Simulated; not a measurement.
# ITmO4Bi2, PBE: a self-consistent calculation at fixed positions

Program: an electronic-structure code (development build), plane waves with its own PAW datasets. The cell is disordered. It was generated, and needn't be a real material.

## Input

Lengths are in Å, energies in eV and positions fractional. Keys for the starting density, mixing and convergence are left out.

```yaml
crystal:
  lattice:
    - [4.320559, -0.520242, 0.409462]
    - [-0.661808, 5.786448, -0.799561]
    - [-0.126835, -0.328613, 5.905863]
  atoms:
    - { symbol: I, position: [0.886523, 0.246108, 0.7059] }
    - { symbol: Tm, position: [0.877117, 0.826365, 0.984144] }
    - { symbol: O, position: [0.403619, 0.949507, 0.712672] }
    - { symbol: O, position: [0.015198, 0.308558, 0.2951] }
    - { symbol: O, position: [0.3571, 0.274091, 0.904669] }
    - { symbol: O, position: [0.315427, 0.570931, 0.816975] }
    - { symbol: Bi, position: [0.420114, 0.097701, 0.349107] }
    - { symbol: Bi, position: [0.627589, 0.628759, 0.460835] }
kpoints:
  mp_grid: { grid: [4, 3, 3], shift: [0.0, 0.5, 0.0] }
magnetization:
  spin_polarized: false
scf:
  occupations: { method: fermi_dirac }
  lower_state_search: "off"
hamiltonian:
  pseudopotentials: { kind: paw }
  xc: pbe
basis:
  ecutwfc: 420
```

## Result

- Free energy: -47476.9718 eV per cell, -5934.6215 eV per atom (its zero depends on the PAW datasets)
- Energy extrapolated to zero smearing: -47476.7186 eV per cell
- Valence electrons: 94
- k-points at the start of the run: 19
- Spin: not polarised

Electrons near each atom are the smooth valence density's integral over a sphere (radii in Å: I 1.40, Tm 1.40, O 0.95, Bi 1.40). The spheres may overlap, only waves up to 11 Å⁻¹ are summed, and the values aren't ionic charges.

| Atom | Electrons |
|---|---|
| I 1 | 15.00 |
| Tm 2 | 20.76 |
| O 3 | 5.47 |
| O 4 | 5.44 |
| O 5 | 5.36 |
| O 6 | 5.44 |
| Bi 7 | 12.79 |
| Bi 8 | 12.74 |

Long-wave Fourier components of the smooth valence density, as its integral over the cell times exp(-iG·r), in electrons:

| h k l | d, Å | Re | Im |
|---|---|---|---|
| 0 0 1 | 5.807 | 1.17 | 11.2 |
| 0 1 0 | 5.618 | 8.54 | -1.24 |
| 0 1 -1 | 4.444 | 5.26 | 16.0 |
| 1 0 0 | 4.239 | 1.98 | 11.4 |
| 1 -1 0 | 3.837 | 12.8 | 0.94 |
| 0 1 1 | 3.725 | 8.49 | 11.1 |
| 1 0 1 | 3.483 | 14.9 | 7.32 |
| 1 -1 1 | 3.450 | 4.90 | -9.15 |
| 1 0 -1 | 3.368 | 18.3 | -3.39 |
| 1 1 0 | 3.061 | -10.3 | -0.82 |
| 1 -1 -1 | 3.000 | 25.3 | 0.94 |
| 0 0 2 | 2.904 | 2.29 | 16.2 |
| 0 2 0 | 2.809 | -17.2 | 1.31 |
| 1 1 -1 | 2.789 | -1.10 | 16.0 |

This state isn't known to be the ground state.
